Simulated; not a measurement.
# Pd2CeGa3, PBE: a self-consistent calculation at fixed positions

Program: an electronic-structure code (development build), plane waves with its own PAW datasets. The cell is strained, with displaced atoms. It was generated, and needn't be a real material.

## Input

Lengths are in Å, energies in eV and positions fractional. Keys for the starting density, mixing and convergence are left out.

```yaml
crystal:
  lattice:
    - [5.41934, -0.003499, -0.003147]
    - [-2.7127, 4.680914, 0.000889]
    - [-0.002481, -0.000623, 4.275037]
  atoms:
    - { symbol: Pd, position: [0.344492, 0.663905, 0.994903] }
    - { symbol: Pd, position: [0.641064, 0.333311, 0.025354] }
    - { symbol: Ce, position: [0.987994, 0.985559, 0.970856] }
    - { symbol: Ga, position: [0.501966, 0.005892, 0.483762] }
    - { symbol: Ga, position: [0.511433, 0.483395, 0.494181] }
    - { symbol: Ga, position: [0.971198, 0.49592, 0.475276] }
kpoints:
  mp_grid: { grid: [4, 4, 4], shift: [0.0, 0.0, 0.0] }
magnetization:
  spin_polarized: false
scf:
  occupations: { method: fermi_dirac }
  lower_state_search: "off"
hamiltonian:
  pseudopotentials: { kind: paw }
  xc: pbe
basis:
  ecutwfc: 420
```

## Result

- Free energy: -31874.0702 eV per cell, -5312.3450 eV per atom (its zero depends on the PAW datasets)
- Energy extrapolated to zero smearing: -31873.9533 eV per cell
- Valence electrons: 87
- k-points at the start of the run: 36
- Spin: not polarised

Electrons near each atom are the smooth valence density's integral over a sphere (radii in Å: Pd 1.40, Ce 1.40, Ga 1.40). The spheres may overlap, only waves up to 11 Å⁻¹ are summed, and the values aren't ionic charges.

| Atom | Electrons |
|---|---|
| Pd 1 | 17.38 |
| Pd 2 | 17.57 |
| Ce 3 | 9.24 |
| Ga 4 | 12.22 |
| Ga 5 | 12.33 |
| Ga 6 | 12.21 |

Long-wave Fourier components of the smooth valence density, as its integral over the cell times exp(-iG·r), in electrons:

| h k l | d, Å | Re | Im |
|---|---|---|---|
| 1 -1 0 | 4.692 | -14.8 | -4.44 |
| 1 0 0 | 4.687 | -21.1 | 2.68 |
| 0 1 0 | 4.679 | -18.3 | -1.23 |
| 0 0 1 | 4.275 | 3.97 | -3.63 |
| 1 -1 -1 | 3.162 | 7.15 | -0.45 |
| 1 0 -1 | 3.160 | -2.08 | -4.65 |
| 1 -1 1 | 3.159 | 2.22 | 6.50 |
| 1 0 1 | 3.157 | 2.03 | -1.08 |
| 0 1 -1 | 3.157 | 4.01 | -0.48 |
| 0 1 1 | 3.156 | -0.41 | 4.53 |
| 2 -1 0 | 2.710 | 16.5 | 1.30 |
| 1 -2 0 | 2.705 | 16.5 | 3.16 |
| 1 1 0 | 2.702 | 16.3 | 0.69 |
| 2 -2 0 | 2.346 | 12.4 | -0.96 |

This state isn't known to be the ground state.
